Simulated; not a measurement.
# Rb2, PBE: a self-consistent calculation at fixed positions

Program: an electronic-structure code (development build), plane waves with its own PAW datasets. The system is an isolated atom, molecule or cluster in a periodic box.

## Input

Lengths are in Å, energies in eV and positions fractional. Keys for the starting density, mixing and convergence are left out.

```yaml
crystal:
  lattice:
    - [9.121586, 0.0, 0.0]
    - [0.0, 7.223957, 0.0]
    - [0.0, 0.0, 12.368344]
  atoms:
    - { symbol: Rb, position: [0.644936, 0.264386, 0.455251] }
    - { symbol: Rb, position: [0.660474, 0.322717, 0.807362] }
kpoints:
  mp_grid: { grid: [1, 1, 1], shift: [0.0, 0.0, 0.0] }
magnetization:
  spin_polarized: false
scf:
  occupations: { method: fermi_dirac }
  lower_state_search: "off"
hamiltonian:
  pseudopotentials: { kind: paw }
  xc: pbe
basis:
  ecutwfc: 420
```

## Result

- Free energy: -6534.2895 eV per cell, -3267.1447 eV per atom (its zero depends on the PAW datasets)
- Energy extrapolated to zero smearing: -6534.2829 eV per cell
- Valence electrons: 18
- k-points at the start of the run: 1
- Spin: not polarised

Electrons near each atom are the smooth valence density's integral over a sphere (radii in Å: Rb 1.40). The spheres may overlap, only waves up to 11 Å⁻¹ are summed, and the values aren't ionic charges.

| Atom | Electrons |
|---|---|
| Rb 1 | 7.42 |
| Rb 2 | 7.42 |

Long-wave Fourier components of the smooth valence density, as its integral over the cell times exp(-iG·r), in electrons:

| h k l | d, Å | Re | Im |
|---|---|---|---|
| 0 0 1 | 12.368 | -5.21 | 5.65 |
| 1 0 0 | 9.122 | -9.11 | 13.0 |
| 1 0 1 | 7.341 | -1.31 | -6.02 |
| 1 0 -1 | 7.341 | 7.39 | -1.00 |
| 0 1 0 | 7.224 | -3.92 | -14.0 |
| 0 1 1 | 6.238 | 3.54 | 1.80 |
| 0 1 -1 | 6.238 | -4.45 | 7.24 |
| 0 0 2 | 6.184 | 0.65 | 8.13 |
| 1 1 0 | 5.663 | 12.4 | 4.37 |
| 1 -1 0 | 5.663 | -8.51 | -10.4 |
| 1 1 1 | 5.149 | -2.67 | 1.41 |
| 1 1 -1 | 5.149 | -3.30 | -7.64 |
| 1 -1 1 | 5.149 | 7.31 | 0.44 |
| 1 -1 -1 | 5.149 | -0.59 | 4.19 |

This state isn't known to be the ground state.
